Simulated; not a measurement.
# Sc4Sb2, PBEsol: a self-consistent calculation at fixed positions

Program: an electronic-structure code (development build), plane waves with its own PAW datasets. The cell matches entry 8100587 of the Crystallography Open Database, at 1.023 times its volume per atom.

## Input

Lengths are in Å, energies in eV and positions fractional. Keys for the starting density, mixing and convergence are left out.

```yaml
crystal:
  lattice:
    - [4.243541, 0.0, 0.0]
    - [0.0, 4.243541, 0.0]
    - [0.0, 0.0, 7.874384]
  atoms:
    - { symbol: Sc, position: [0.75, 0.25, 0.0] }
    - { symbol: Sc, position: [0.25, 0.75, 0.0] }
    - { symbol: Sc, position: [0.25, 0.25, 0.3452] }
    - { symbol: Sc, position: [0.75, 0.75, 0.6548] }
    - { symbol: Sb, position: [0.25, 0.25, 0.71946] }
    - { symbol: Sb, position: [0.75, 0.75, 0.28054] }
kpoints:
  mp_grid: { grid: [4, 4, 3], shift: [0.0, 0.0, 0.0] }
magnetization:
  spin_polarized: false
scf:
  occupations: { method: fermi_dirac, width: 0.0251 }
  lower_state_search: "off"
hamiltonian:
  pseudopotentials: { kind: paw }
  xc: pbesol
basis:
  ecutwfc: 420
```

## Result

- Free energy: -21266.5850 eV per cell, -3544.4308 eV per atom (its zero depends on the PAW datasets)
- Energy extrapolated to zero smearing: -21266.5723 eV per cell
- Valence electrons: 74
- k-points at the start of the run: 12
- Spin: not polarised

Electrons near each atom are the smooth valence density's integral over a sphere (radii in Å: Sc 1.40, Sb 1.40). The spheres may overlap, only waves up to 11 Å⁻¹ are summed, and the values aren't ionic charges.

| Atom | Electrons |
|---|---|
| Sc 1 | 9.58 |
| Sc 2 | 9.58 |
| Sc 3 | 9.44 |
| Sc 4 | 9.44 |
| Sb 5 | 13.30 |
| Sb 6 | 13.30 |

Long-wave Fourier components of the smooth valence density, as its integral over the cell times exp(-iG·r), in electrons:

| h k l | d, Å | Re | Im |
|---|---|---|---|
| 0 0 1 | 7.874 | 3.53 | 0.00 |
| 0 0 2 | 3.937 | -10.2 | 0.00 |
| 0 1 1 | 3.736 | 8.20 | 0.00 |
| 0 1 -1 | 3.736 | -8.20 | 0.00 |
| 1 0 1 | 3.736 | 8.20 | 0.00 |
| 1 0 -1 | 3.736 | -8.20 | 0.00 |
| 1 1 0 | 3.001 | -17.9 | 0.00 |
| 1 -1 0 | 3.001 | 17.9 | 0.00 |
| 0 1 2 | 2.886 | 4.67 | 0.00 |
| 0 1 -2 | 2.886 | -4.67 | 0.00 |
| 1 0 2 | 2.886 | 4.67 | 0.00 |
| 1 0 -2 | 2.886 | -4.67 | 0.00 |
| 1 1 1 | 2.804 | 21.6 | 0.00 |
| 1 1 -1 | 2.804 | 21.6 | 0.00 |

This state isn't known to be the ground state.
